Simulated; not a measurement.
# S4Cu2, a composed functional: a self-consistent calculation at fixed positions

Program: an electronic-structure code (development build), plane waves with its own PAW datasets. The cell is a known structure type with other elements put in, at an estimated volume. It was generated, and needn't be a real material.

## Input

Lengths are in Å, energies in eV and positions fractional. Keys for the starting density, mixing and convergence are left out.

```yaml
crystal:
  lattice:
    - [5.60904758, 0.0, 0.0]
    - [0.0, 5.60904758, 0.0]
    - [0.0, 0.0, 3.61716384]
  atoms:
    - { symbol: S, position: [0.327, 0.327, 0.0] }
    - { symbol: S, position: [0.173, 0.827, 0.5] }
    - { symbol: S, position: [0.673, 0.673, 0.0] }
    - { symbol: S, position: [0.827, 0.173, 0.5] }
    - { symbol: Cu, position: [0.0, 0.0, 0.0] }
    - { symbol: Cu, position: [0.5, 0.5, 0.5] }
kpoints:
  mp_grid: { grid: [3, 3, 5], shift: [0.5, 0.5, 0.5] }
magnetization:
  spin_polarized: false
scf:
  occupations: { method: fermi_dirac }
  lower_state_search: "off"
hamiltonian:
  pseudopotentials: { kind: paw }
  xc: { exchange: { slater: 0.24, rpbe: 0.76 }, correlation: vwn5 }
basis:
  ecutwfc: 420
```

## Result

- Free energy: -16911.4969 eV per cell, -2818.5828 eV per atom (its zero depends on the PAW datasets)
- Energy extrapolated to zero smearing: -16911.4443 eV per cell
- Valence electrons: 62
- k-points at the start of the run: 9
- Spin: not polarised

Electrons near each atom are the smooth valence density's integral over a sphere (radii in Å: S 1.32, Cu 1.40). The spheres may overlap, only waves up to 11 Å⁻¹ are summed, and the values aren't ionic charges.

| Atom | Electrons |
|---|---|
| S 1 | 5.20 |
| S 2 | 5.20 |
| S 3 | 5.20 |
| S 4 | 5.20 |
| Cu 5 | 18.85 |
| Cu 6 | 18.85 |

Long-wave Fourier components of the smooth valence density, as its integral over the cell times exp(-iG·r), in electrons:

| h k l | d, Å | Re | Im |
|---|---|---|---|
| 1 1 0 | 3.966 | 35.1 | 0.00 |
| 1 -1 0 | 3.966 | 35.1 | 0.00 |
| 0 1 1 | 3.040 | 24.2 | 0.00 |
| 0 1 -1 | 3.040 | 24.2 | 0.00 |
| 1 0 1 | 3.040 | 24.2 | 0.00 |
| 1 0 -1 | 3.040 | 24.2 | 0.00 |
| 0 2 0 | 2.804 | 23.1 | 0.00 |
| 2 0 0 | 2.804 | 23.1 | 0.00 |
| 1 1 1 | 2.673 | -6.42 | 0.00 |
| 1 1 -1 | 2.673 | -6.42 | 0.00 |
| 1 -1 1 | 2.673 | 6.42 | 0.00 |
| 1 -1 -1 | 2.673 | 6.42 | 0.00 |
| 1 2 0 | 2.508 | 5.26 | 0.00 |
| 1 -2 0 | 2.508 | -5.26 | 0.00 |

This state isn't known to be the ground state.
